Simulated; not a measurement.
# MgK2H3, LDA: a self-consistent calculation at fixed positions

Program: an electronic-structure code (development build), plane waves with its own PAW datasets. The cell is a crystal's, with a point defect. It was generated, and needn't be a real material.

## Input

Lengths are in Å, energies in eV and positions fractional. Keys for the starting density, mixing and convergence are left out.

```yaml
crystal:
  lattice:
    - [0.009057, 4.013128, -0.023582]
    - [3.98018, 0.009057, -0.024466]
    - [2.035815, 2.050801, -6.768386]
  atoms:
    - { symbol: Mg, position: [0.013589, 0.000726, 0.976601] }
    - { symbol: K, position: [0.353196, 0.336665, 0.295592] }
    - { symbol: K, position: [0.654833, 0.637334, 0.722756] }
    - { symbol: H, position: [0.139604, 0.173375, 0.703447] }
    - { symbol: H, position: [0.528779, 0.007917, 0.010595] }
    - { symbol: H, position: [0.012032, 0.502417, 0.989799] }
kpoints:
  mp_grid: { grid: [5, 5, 3], shift: [0.0, 0.0, 0.5] }
magnetization:
  spin_polarized: false
scf:
  occupations: { method: cold, width: 0.012 }
  lower_state_search: "off"
hamiltonian:
  pseudopotentials: { kind: paw }
  xc: lda
basis:
  ecutwfc: 420
```

## Result

- Free energy: -4941.8722 eV per cell, -823.6454 eV per atom (its zero depends on the PAW datasets)
- Energy extrapolated to zero smearing: -4941.8722 eV per cell
- Valence electrons: 31
- k-points at the start of the run: 38
- Spin: not polarised

Electrons near each atom are the smooth valence density's integral over a sphere (radii in Å: Mg 1.40, K 1.40, H 0.66). The spheres may overlap, only waves up to 11 Å⁻¹ are summed, and the values aren't ionic charges.

| Atom | Electrons |
|---|---|
| Mg 1 | 9.10 |
| K 2 | 7.86 |
| K 3 | 7.88 |
| H 4 | 0.63 |
| H 5 | 0.63 |
| H 6 | 0.63 |

Long-wave Fourier components of the smooth valence density, as its integral over the cell times exp(-iG·r), in electrons:

| h k l | d, Å | Re | Im |
|---|---|---|---|
| 0 0 1 | 6.744 | 7.19 | 2.46 |
| 1 0 1 | 3.859 | 0.38 | 2.11 |
| 1 0 0 | 3.834 | 1.33 | -1.06 |
| 0 1 1 | 3.830 | 0.46 | 1.39 |
| 0 1 0 | 3.805 | 1.17 | -1.43 |
| 0 0 2 | 3.372 | -1.93 | 2.88 |
| 1 0 2 | 3.011 | 15.0 | 0.75 |
| 0 1 2 | 2.998 | 14.9 | 1.89 |
| 1 0 -1 | 2.977 | 15.3 | -1.65 |
| 0 1 -1 | 2.962 | 15.2 | 0.12 |
| 1 1 1 | 2.832 | 15.7 | 0.56 |
| 1 -1 0 | 2.820 | 15.6 | -1.26 |
| 1 1 2 | 2.627 | 3.84 | 2.34 |
| 1 -1 -1 | 2.602 | 3.03 | -1.95 |

This state isn't known to be the ground state.
